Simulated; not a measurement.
# ThH2, Hartree-Fock: a self-consistent calculation at fixed positions

Program: an electronic-structure code (development build), plane waves with its own PAW datasets. The cell is a known structure type with other elements put in, at an estimated volume. It was generated, and needn't be a real material.

## Input

Lengths are in Å, energies in eV and positions fractional. Keys for the starting density, mixing and convergence are left out.

```yaml
crystal:
  lattice:
    - [0.0, 2.72407, 2.72407]
    - [2.72407, 0.0, 2.72407]
    - [2.72407, 2.72407, 0.0]
  atoms:
    - { symbol: Th, position: [0.0, 0.0, 0.0] }
    - { symbol: H, position: [0.25, 0.25, 0.25] }
    - { symbol: H, position: [0.75, 0.75, 0.75] }
kpoints:
  mp_grid: { grid: [3, 3, 3], shift: [0, 0, 0] }
magnetization:
  spin_polarized: false
scf:
  occupations: { method: fermi_dirac, width: 0.0164 }
hamiltonian:
  pseudopotentials: { kind: paw }
  xc: hf
basis:
  ecutwfc: 420
```

## Result

The hybrid ran on the mesh above. Its free energy and density were then corrected to a 6×6×6 mesh, by adding the change that a PBE run showed between the two meshes.

- Free energy: -13108.6788 eV per cell, -4369.5596 eV per atom (its zero depends on the PAW datasets)
- Valence electrons: 14
- k-points at the start of the run: 4
- Spin: not polarised

Electrons near each atom are the smooth valence density's integral over a sphere (radii in Å: Th 1.40, H 0.66). The spheres may overlap, only waves up to 11 Å⁻¹ are summed, and the values aren't ionic charges.

| Atom | Electrons |
|---|---|
| Th 1 | 8.38 |
| H 2 | 0.74 |
| H 3 | 0.74 |

Long-wave Fourier components of the smooth valence density, as its integral over the cell times exp(-iG·r), in electrons:

| h k l | d, Å | Re | Im |
|---|---|---|---|
| 0 0 1 | 3.146 | 3.96 | 0.00 |
| 0 1 0 | 3.146 | 3.96 | 0.00 |
| 1 0 0 | 3.146 | 3.96 | 0.00 |
| 1 1 1 | 3.146 | 3.96 | 0.00 |
| 0 1 1 | 2.724 | 1.64 | 0.00 |
| 1 0 1 | 2.724 | 1.64 | 0.00 |
| 1 1 0 | 2.724 | 1.64 | 0.00 |
| 0 1 -1 | 1.926 | 1.81 | 0.00 |
| 1 0 -1 | 1.926 | 1.81 | 0.00 |
| 1 1 2 | 1.926 | 1.81 | 0.00 |
| 1 -1 0 | 1.926 | 1.81 | 0.00 |
| 1 2 1 | 1.926 | 1.81 | 0.00 |
| 2 1 1 | 1.926 | 1.81 | 0.00 |
| 0 1 2 | 1.643 | 0.10 | 0.00 |

A later search on this cell and these settings reached a lower state, so the state above isn't the ground state.
